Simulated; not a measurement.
# F8CsTaAs2, PBE: a self-consistent calculation at fixed positions

Program: an electronic-structure code (development build), plane waves with its own PAW datasets. The cell is a crystal's, with a point defect. It was generated, and needn't be a real material.

## Input

Lengths are in Å, energies in eV and positions fractional. Keys for the starting density, mixing and convergence are left out.

```yaml
crystal:
  lattice:
    - [6.27175, 0.011768, -0.041387]
    - [0.008692, 4.622543, -0.06787]
    - [-3.063549, -0.115398, 7.375388]
  atoms:
    - { symbol: F, position: [0.555457, 0.95404, 0.702232] }
    - { symbol: F, position: [0.447324, 0.422137, 0.289804] }
    - { symbol: Cs, position: [0.093188, 0.782724, 0.792745] }
    - { symbol: Ta, position: [0.882294, 0.293453, 0.221404] }
    - { symbol: F, position: [0.499234, 0.347928, 0.867043] }
    - { symbol: F, position: [0.503393, 0.880204, 0.140472] }
    - { symbol: As, position: [0.560834, 0.311021, 0.704926] }
    - { symbol: As, position: [0.443729, 0.816002, 0.313916] }
    - { symbol: F, position: [0.829465, 0.313989, 0.818235] }
    - { symbol: F, position: [0.162599, 0.824158, 0.166918] }
    - { symbol: F, position: [0.237932, 0.260596, 0.599658] }
    - { symbol: F, position: [0.766749, 0.79281, 0.407087] }
kpoints:
  mp_grid: { grid: [3, 4, 3], shift: [0.5, 0.0, 0.5] }
magnetization:
  spin_polarized: false
scf:
  occupations: { method: fermi_dirac }
  lower_state_search: "off"
hamiltonian:
  pseudopotentials: { kind: paw }
  xc: pbe
basis:
  ecutwfc: 420
```

## Result

- Free energy: -31772.2626 eV per cell, -2647.6885 eV per atom (its zero depends on the PAW datasets)
- Energy extrapolated to zero smearing: -31772.0398 eV per cell
- Valence electrons: 108
- k-points at the start of the run: 19
- Spin: not polarised

Electrons near each atom are the smooth valence density's integral over a sphere (radii in Å: F 0.96, Cs 1.40, Ta 1.40, As 1.40). The spheres may overlap, only waves up to 11 Å⁻¹ are summed, and the values aren't ionic charges.

| Atom | Electrons |
|---|---|
| F 1 | 6.86 |
| F 2 | 6.72 |
| Cs 3 | 6.72 |
| Ta 4 | 10.56 |
| F 5 | 7.07 |
| F 6 | 6.90 |
| As 7 | 18.41 |
| As 8 | 16.37 |
| F 9 | 6.96 |
| F 10 | 6.82 |
| F 11 | 6.75 |
| F 12 | 6.73 |

Long-wave Fourier components of the smooth valence density, as its integral over the cell times exp(-iG·r), in electrons:

| h k l | d, Å | Re | Im |
|---|---|---|---|
| 0 0 1 | 7.353 | -5.25 | -3.25 |
| 1 0 0 | 5.776 | -29.0 | 4.07 |
| 1 0 -1 | 5.762 | 13.1 | 2.72 |
| 0 1 0 | 4.621 | 2.02 | -6.03 |
| 0 1 -1 | 3.966 | -27.8 | 4.83 |
| 1 0 1 | 3.868 | 0.56 | -2.41 |
| 0 1 1 | 3.861 | 25.1 | -7.53 |
| 1 0 -2 | 3.856 | 24.7 | -2.10 |
| 0 0 2 | 3.676 | -42.1 | -0.04 |
| 1 1 -1 | 3.632 | 37.7 | -3.82 |
| 1 -1 0 | 3.622 | -12.5 | -3.63 |
| 1 1 0 | 3.594 | 8.41 | -3.52 |
| 1 -1 -1 | 3.579 | -35.5 | -10.5 |
| 2 0 -1 | 3.136 | -14.8 | -0.36 |

This state isn't known to be the ground state.
